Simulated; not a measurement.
# Sb2Mn2Pd4, PBEsol: a self-consistent calculation at fixed positions

Program: an electronic-structure code (development build), plane waves with its own PAW datasets. The cell is disordered. It was generated, and needn't be a real material.

## Input

Lengths are in Å, energies in eV and positions fractional. Keys for the starting density, mixing and convergence are left out.

```yaml
crystal:
  lattice:
    - [5.201732, 0.491602, 0.943614]
    - [-0.287397, 5.897048, 1.030907]
    - [0.247193, -0.547238, 4.813142]
  atoms:
    - { symbol: Sb, position: [0.149323, 0.221507, 0.197104] }
    - { symbol: Sb, position: [0.36553, 0.910916, 0.825723] }
    - { symbol: Mn, position: [0.998973, 0.650147, 0.100783] }
    - { symbol: Mn, position: [0.470844, 0.295838, 0.538609] }
    - { symbol: Pd, position: [0.147568, 0.637062, 0.560316] }
    - { symbol: Pd, position: [0.858476, 0.016055, 0.648203] }
    - { symbol: Pd, position: [0.696849, 0.37895, 0.950215] }
    - { symbol: Pd, position: [0.639754, 0.971249, 0.203304] }
kpoints:
  mp_grid: { grid: [4, 3, 4], shift: [0.0, 0.0, 0.5] }
magnetization:
  spin_polarized: false
scf:
  occupations: { method: fermi_dirac }
  lower_state_search: "off"
hamiltonian:
  pseudopotentials: { kind: paw }
  xc: pbesol
basis:
  ecutwfc: 420
```

## Result

- Free energy: -48175.7353 eV per cell, -6021.9669 eV per atom (its zero depends on the PAW datasets)
- Energy extrapolated to zero smearing: -48175.4898 eV per cell
- Valence electrons: 132
- k-points at the start of the run: 24
- Spin: not polarised

Electrons near each atom are the smooth valence density's integral over a sphere (radii in Å: Sb 1.40, Mn 1.40, Pd 1.40). The spheres may overlap, only waves up to 11 Å⁻¹ are summed, and the values aren't ionic charges.

| Atom | Electrons |
|---|---|
| Sb 1 | 13.17 |
| Sb 2 | 13.30 |
| Mn 3 | 14.41 |
| Mn 4 | 14.38 |
| Pd 5 | 17.34 |
| Pd 6 | 17.41 |
| Pd 7 | 17.20 |
| Pd 8 | 17.38 |

Long-wave Fourier components of the smooth valence density, as the integral over the cell of the density times exp(-iG·r), in electrons:

| h k l | d, Å | Re | Im |
|---|---|---|---|
| 0 1 0 | 5.971 | 11.0 | -5.43 |
| 1 0 0 | 5.174 | 3.40 | 4.82 |
| 0 0 1 | 4.732 | 2.83 | 2.68 |
| 1 1 0 | 4.040 | -0.56 | 29.3 |
| 1 0 1 | 3.933 | 1.18 | 10.1 |
| 1 -1 0 | 3.792 | -20.5 | -6.59 |
| 0 1 1 | 3.787 | -6.84 | 2.01 |
| 0 1 -1 | 3.635 | 0.65 | -0.22 |
| 1 1 1 | 3.418 | -7.03 | -0.27 |
| 1 0 -1 | 3.172 | -0.50 | 17.7 |
| 1 -1 1 | 3.165 | -2.00 | -17.7 |
| 0 2 0 | 2.986 | 4.67 | 2.44 |
| 1 1 -1 | 2.814 | -10.2 | -52.4 |
| 1 -1 -1 | 2.789 | -17.0 | -5.44 |

This state isn't known to be the ground state. Spin polarisation was switched off, and a magnetic state may lie much lower.
